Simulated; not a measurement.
# Pb2Sb2O4Cl2, PBE: a self-consistent calculation at fixed positions

Program: an electronic-structure code (development build), plane waves with its own PAW datasets. The cell is strained, with displaced atoms. It was generated, and needn't be a real material.

## Input

Lengths are in Å, energies in eV and positions fractional. Keys for the starting density, mixing and convergence are left out.

```yaml
crystal:
  lattice:
    - [5.61565, 0.057137, 0.002217]
    - [2.745391, -6.015066, -0.002395]
    - [-0.002156, -0.003118, -5.484109]
  atoms:
    - { symbol: Pb, position: [0.377349, 0.260707, 0.83607] }
    - { symbol: Pb, position: [0.610008, 0.781005, 0.242122] }
    - { symbol: Sb, position: [0.059172, 0.835737, 0.749492] }
    - { symbol: Sb, position: [0.955289, 0.12465, 0.290229] }
    - { symbol: O, position: [0.265778, 0.96779, 0.963687] }
    - { symbol: O, position: [0.786479, 0.022518, 0.513455] }
    - { symbol: O, position: [0.731769, 0.017171, 0.973805] }
    - { symbol: O, position: [0.243106, 0.995508, 0.463992] }
    - { symbol: Cl, position: [0.761599, 0.482296, 0.797729] }
    - { symbol: Cl, position: [0.290757, 0.448528, 0.239447] }
kpoints:
  mp_grid: { grid: [4, 3, 4], shift: [0.5, 0.0, 0.0] }
magnetization:
  spin_polarized: false
scf:
  occupations: { method: fermi_dirac }
  lower_state_search: "off"
hamiltonian:
  pseudopotentials: { kind: paw }
  xc: pbe
basis:
  ecutwfc: 420
```

## Result

- Free energy: -41210.4092 eV per cell, -4121.0409 eV per atom (its zero depends on the PAW datasets)
- Energy extrapolated to zero smearing: -41210.4092 eV per cell
- Valence electrons: 96
- k-points at the start of the run: 24
- Spin: not polarised

Electrons near each atom are the smooth valence density's integral over a sphere (radii in Å: Pb 1.40, Sb 1.40, O 0.95, Cl 1.28). The spheres may overlap, only waves up to 11 Å⁻¹ are summed, and the values aren't ionic charges.

| Atom | Electrons |
|---|---|
| Pb 1 | 12.04 |
| Pb 2 | 11.87 |
| Sb 3 | 13.20 |
| Sb 4 | 13.96 |
| O 5 | 5.66 |
| O 6 | 5.85 |
| O 7 | 5.70 |
| O 8 | 5.84 |
| Cl 9 | 6.20 |
| Cl 10 | 6.26 |

Long-wave Fourier components of the smooth valence density, as its integral over the cell times exp(-iG·r), in electrons:

| h k l | d, Å | Re | Im |
|---|---|---|---|
| 0 1 0 | 6.043 | 27.5 | -1.05 |
| 0 0 1 | 5.484 | 5.23 | 0.04 |
| 1 0 0 | 5.132 | 5.81 | -1.61 |
| 1 1 0 | 5.053 | 7.20 | 2.51 |
| 0 1 1 | 4.063 | -4.25 | -4.83 |
| 0 1 -1 | 4.059 | -3.81 | 1.27 |
| 1 0 -1 | 3.750 | -16.3 | -5.08 |
| 1 0 1 | 3.745 | -0.60 | 0.13 |
| 1 1 -1 | 3.716 | 7.94 | 1.74 |
| 1 1 1 | 3.716 | -22.2 | 5.56 |
| 1 -1 0 | 3.305 | 15.4 | 0.25 |
| 1 2 0 | 3.242 | 17.2 | -2.29 |
| 0 2 0 | 3.021 | 5.03 | 5.51 |
| 1 -1 -1 | 2.833 | -31.2 | -0.26 |

This state isn't known to be the ground state.
